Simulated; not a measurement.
# Cr2Cl2O2, a composed functional: a self-consistent calculation at fixed positions

Program: an electronic-structure code (development build), plane waves with its own PAW datasets. The cell is a known structure type with other elements put in, at an estimated volume. It was generated, and needn't be a real material.

## Input

Lengths are in Å, energies in eV and positions fractional. Keys for the starting density, mixing and convergence are left out.

```yaml
crystal:
  lattice:
    - [3.748598, 0.0, 0.0]
    - [0.0, 3.343077, 0.0]
    - [0.0, 0.0, 7.94228]
  atoms:
    - { symbol: Cr, position: [0.0, 0.5, 0.122], spin: 3.0 }
    - { symbol: Cr, position: [0.5, 0.0, 0.878], spin: 3.0 }
    - { symbol: Cl, position: [0.0, 0.0, 0.32], spin: 0.0 }
    - { symbol: Cl, position: [0.5, 0.5, 0.68], spin: 0.0 }
    - { symbol: O, position: [0.0, 0.0, 0.935], spin: 0.0 }
    - { symbol: O, position: [0.5, 0.5, 0.065], spin: 0.0 }
kpoints:
  mp_grid: { grid: [3, 3, 1], shift: [0, 0, 0] }
magnetization:
  spin_polarized: true
scf:
  occupations: { method: gaussian, width: 0.0756 }
hamiltonian:
  pseudopotentials: { kind: paw }
  xc:
    exchange: pbe
    correlation: pbe
    exx: { coeff: 0.135, omega: 0.294 }
basis:
  ecutwfc: 420
```

## Result

The hybrid ran on the mesh above. Its free energy and density were then corrected to a 5×5×3 mesh, by adding the change that a PBE run showed between the two meshes.

- Free energy: -10053.4829 eV per cell, -1675.5805 eV per atom (its zero depends on the PAW datasets)
- Valence electrons: 54
- k-points at the start of the run: 4
- Spin: collinear
- Total spin moment of the cell: about 6.0 μB

Electrons near each atom are the smooth valence density's integral over a sphere (radii in Å: Cr 1.40, Cl 1.28, O 0.95). The spheres may overlap, only waves up to 11 Å⁻¹ are summed, and the values aren't ionic charges. The spin moments are the program's own, from other spheres that don't overlap.

| Atom | Electrons | Spin moment, μB |
|---|---|---|
| Cr 1 | 13.67 | 2.41 |
| Cr 2 | 13.67 | 2.41 |
| Cl 3 | 6.30 | -0.01 |
| Cl 4 | 6.30 | -0.01 |
| O 5 | 5.73 | 0.00 |
| O 6 | 5.73 | 0.00 |

Long-wave Fourier components of the smooth valence density, as its integral over the cell times exp(-iG·r), in electrons:

| h k l | d, Å | Re | Im |
|---|---|---|---|
| 0 0 1 | 7.942 | 23.9 | 0.00 |
| 0 0 2 | 3.971 | 1.72 | 0.00 |
| 1 0 1 | 3.390 | 0.00 | -17.3 |
| 1 0 -1 | 3.390 | 0.00 | 17.3 |
| 0 1 1 | 3.081 | 0.00 | 10.0 |
| 0 1 -1 | 3.081 | 0.00 | -10.0 |
| 1 0 2 | 2.726 | 0.00 | -6.71 |
| 1 0 -2 | 2.726 | 0.00 | 6.71 |
| 0 0 3 | 2.647 | -3.09 | 0.00 |
| 0 1 2 | 2.558 | 0.00 | 26.5 |
| 0 1 -2 | 2.558 | 0.00 | -26.5 |
| 1 1 0 | 2.495 | -3.36 | 0.00 |
| 1 -1 0 | 2.495 | -3.36 | 0.00 |
| 1 1 1 | 2.380 | -6.33 | 0.00 |

This state isn't known to be the ground state.
